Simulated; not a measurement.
# Te4In2Zn, PBE: a self-consistent calculation at fixed positions

Program: an electronic-structure code (development build), plane waves with its own PAW datasets. The cell is a crystal's, with a point defect. It was generated, and needn't be a real material.

## Input

Lengths are in Å, energies in eV and positions fractional. Keys for the starting density, mixing and convergence are left out.

```yaml
crystal:
  lattice:
    - [-0.052107, 6.273849, -0.073976]
    - [6.133074, -0.052107, 0.078764]
    - [2.961745, 3.184823, -6.057715]
  atoms:
    - { symbol: Te, position: [0.498889, 0.501912, 0.999528] }
    - { symbol: In, position: [0.765003, 0.266533, 0.485039] }
    - { symbol: Zn, position: [0.008759, 0.017726, 0.988036] }
    - { symbol: Te, position: [0.38619, 0.370115, 0.734959] }
    - { symbol: Te, position: [0.612144, 0.11609, 0.255742] }
    - { symbol: Te, position: [0.865303, 0.87066, 0.746819] }
    - { symbol: In, position: [0.13473, 0.617469, 0.238066] }
kpoints:
  mp_grid: { grid: [3, 3, 3], shift: [0.0, 0.0, 0.0] }
magnetization:
  spin_polarized: false
scf:
  occupations: { method: fermi_dirac }
  lower_state_search: "off"
hamiltonian:
  pseudopotentials: { kind: paw }
  xc: pbe
basis:
  ecutwfc: 420
```

## Result

- Free energy: -42431.7498 eV per cell, -6061.6785 eV per atom (its zero depends on the PAW datasets)
- Energy extrapolated to zero smearing: -42431.6972 eV per cell
- Valence electrons: 102
- k-points at the start of the run: 14
- Spin: not polarised

Electrons near each atom are the smooth valence density's integral over a sphere (radii in Å: Te 1.40, In 1.40, Zn 1.40). The spheres may overlap, only waves up to 11 Å⁻¹ are summed, and the values aren't ionic charges.

| Atom | Electrons |
|---|---|
| Te 1 | 14.31 |
| In 2 | 11.73 |
| Zn 3 | 11.19 |
| Te 4 | 14.26 |
| Te 5 | 14.17 |
| Te 6 | 14.18 |
| In 7 | 11.61 |

Long-wave Fourier components of the smooth valence density, as its integral over the cell times exp(-iG·r), in electrons:

| h k l | d, Å | Re | Im |
|---|---|---|---|
| 0 0 1 | 6.057 | 12.1 | 2.42 |
| 1 0 1 | 5.624 | -1.66 | -9.15 |
| 0 1 0 | 5.527 | -1.79 | -13.3 |
| 1 0 0 | 5.517 | -5.92 | 11.8 |
| 0 1 1 | 5.415 | -4.38 | 10.0 |
| 1 -1 0 | 4.420 | 14.5 | 0.61 |
| 1 1 1 | 4.349 | 9.77 | -0.07 |
| 1 -1 1 | 3.632 | 28.5 | 43.6 |
| 1 1 0 | 3.535 | 26.2 | 37.2 |
| 1 1 2 | 3.530 | 33.2 | -40.6 |
| 1 -1 -1 | 3.513 | 25.3 | -40.8 |
| 1 0 2 | 3.433 | -1.40 | 7.22 |
| 0 1 -1 | 3.413 | 1.36 | 9.46 |
| 1 0 -1 | 3.359 | -1.24 | -10.9 |

This state isn't known to be the ground state.
